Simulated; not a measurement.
# Cu2Yb2Ge2, a composed functional: a self-consistent calculation at fixed positions

Program: an electronic-structure code (development build), plane waves with its own PAW datasets. The cell is strained, with displaced atoms. It was generated, and needn't be a real material.

## Input

Lengths are in Å, energies in eV and positions fractional. Keys for the starting density, mixing and convergence are left out.

```yaml
crystal:
  lattice:
    - [2.2042, 3.691929, 0.021902]
    - [-2.063729, 3.610828, -0.077735]
    - [0.166446, -0.05385, 7.330888]
  atoms:
    - { symbol: Cu, position: [0.295194, 0.369423, 0.715509] }
    - { symbol: Cu, position: [0.659994, 0.669793, 0.2373] }
    - { symbol: Yb, position: [0.990811, 0.004496, 0.978587] }
    - { symbol: Yb, position: [0.069362, 0.954726, 0.503732] }
    - { symbol: Ge, position: [0.377553, 0.329263, 0.297972] }
    - { symbol: Ge, position: [0.65935, 0.654948, 0.769187] }
kpoints:
  mp_grid: { grid: [3, 3, 2], shift: [0, 0, 0] }
magnetization:
  spin_polarized: false
scf:
  occupations: { method: fermi_dirac }
hamiltonian:
  pseudopotentials: { kind: paw }
  xc:
    exchange: pbe
    correlation: pbe
    exx: { coeff: 0.432, omega: 0.153 }
basis:
  ecutwfc: 420
```

## Result

The hybrid ran on the mesh above. Its free energy and density were then corrected to a 5×5×3 mesh, by adding the change that a PBE run showed between the two meshes.

- Free energy: -49428.3466 eV per cell, -8238.0578 eV per atom (its zero depends on the PAW datasets)
- Valence electrons: 114
- k-points at the start of the run: 10
- Spin: not polarised

Electrons near each atom are the smooth valence density's integral over a sphere (radii in Å: Cu 1.40, Yb 1.40, Ge 1.40). The spheres may overlap, only waves up to 11 Å⁻¹ are summed, and the values aren't ionic charges.

| Atom | Electrons |
|---|---|
| Cu 1 | 18.80 |
| Cu 2 | 18.67 |
| Yb 3 | 22.16 |
| Yb 4 | 22.29 |
| Ge 5 | 13.08 |
| Ge 6 | 13.12 |

Long-wave Fourier components of the smooth valence density, as the integral over the cell of the density times exp(-iG·r), in electrons:

| h k l | d, Å | Re | Im |
|---|---|---|---|
| 0 0 1 | 7.324 | -4.96 | 3.66 |
| 1 0 0 | 3.744 | 8.62 | -7.04 |
| 0 0 2 | 3.662 | -13.4 | 3.58 |
| 1 1 0 | 3.649 | 13.7 | -2.03 |
| 0 1 0 | 3.620 | 6.22 | 6.35 |
| 1 0 1 | 3.379 | 15.1 | 24.2 |
| 0 1 -1 | 3.308 | -4.23 | 2.91 |
| 1 0 -1 | 3.291 | -8.64 | 7.48 |
| 1 1 -1 | 3.288 | 8.88 | -5.84 |
| 1 1 1 | 3.245 | -5.93 | -3.75 |
| 0 1 1 | 3.186 | 10.1 | 0.63 |
| 1 0 2 | 2.662 | 47.0 | -5.88 |
| 0 1 -2 | 2.638 | 52.1 | -4.36 |
| 1 1 -2 | 2.606 | 47.8 | -4.86 |

This state isn't known to be the ground state.
